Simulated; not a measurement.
# Ga3Co4, PBE with spin-orbit coupling: a self-consistent calculation at fixed positions

Program: an electronic-structure code (development build), plane waves with its own PAW datasets. The cell is a crystal's, with a point defect. It was generated, and needn't be a real material.

## Input

Lengths are in Å, energies in eV and positions fractional. Keys for the starting density, mixing and convergence are left out.

```yaml
crystal:
  lattice:
    - [3.670187, 3.407442, -0.038424]
    - [3.620092, -3.351309, 0.077101]
    - [-0.019364, 0.064811, -3.950211]
  atoms:
    - { symbol: Ga, position: [0.2534, 0.256377, 0.503549] }
    - { symbol: Ga, position: [0.742501, 0.739865, 0.481444] }
    - { symbol: Ga, position: [0.993326, 0.005355, 0.033301] }
    - { symbol: Co, position: [0.239877, 0.743288, 0.518036] }
    - { symbol: Co, position: [0.501518, 0.501274, 0.011962] }
    - { symbol: Co, position: [0.494157, 0.007893, 0.001754] }
    - { symbol: Co, position: [0.985773, 0.493973, 0.01407] }
kpoints:
  mp_grid: { grid: [4, 4, 5], shift: [0.0, 0.5, 0.0] }
magnetization:
  noncollinear: true
  spin_orbit: true
scf:
  occupations: { method: fermi_dirac }
hamiltonian:
  pseudopotentials: { kind: paw_fr }
  xc: pbe
basis:
  ecutwfc: 420
```

## Result

- Free energy: -31854.5022 eV per cell, -4550.6432 eV per atom (its zero depends on the PAW datasets)
- Energy extrapolated to zero smearing: -31854.2926 eV per cell
- Valence electrons: 107
- k-points at the start of the run: 40
- Spin: spinor wavefunctions, with every site's spin moment under 0.01 μB

Electrons near each atom are the smooth valence density's integral over a sphere (radii in Å: Ga 1.40, Co 1.39). The spheres may overlap, only waves up to 11 Å⁻¹ are summed, and the values aren't ionic charges.

| Atom | Electrons |
|---|---|
| Ga 1 | 12.31 |
| Ga 2 | 12.28 |
| Ga 3 | 12.35 |
| Co 4 | 16.89 |
| Co 5 | 16.73 |
| Co 6 | 16.76 |
| Co 7 | 16.80 |

Long-wave Fourier components of the smooth valence density, as its integral over the cell times exp(-iG·r), in electrons:

| h k l | d, Å | Re | Im |
|---|---|---|---|
| 1 0 0 | 4.993 | -3.80 | -13.7 |
| 0 1 0 | 4.917 | -5.75 | 13.4 |
| 0 0 1 | 3.948 | 17.8 | -4.01 |
| 1 1 0 | 3.645 | -9.83 | -0.77 |
| 1 -1 0 | 3.378 | 2.18 | -1.40 |
| 0 1 -1 | 3.127 | -1.92 | -14.1 |
| 1 0 1 | 3.124 | -1.08 | 12.2 |
| 1 0 -1 | 3.071 | -6.89 | 15.7 |
| 0 1 1 | 3.032 | -2.44 | -13.8 |
| 1 1 -1 | 2.692 | 2.12 | -3.00 |
| 1 1 1 | 2.664 | 1.30 | -1.67 |
| 1 -1 1 | 2.610 | -8.41 | -4.29 |
| 1 -1 -1 | 2.525 | -8.34 | 2.76 |
| 2 0 0 | 2.497 | 14.3 | 1.46 |

A later search on this cell and these settings reached a state 62 meV per atom lower, so the state above isn't the ground state.
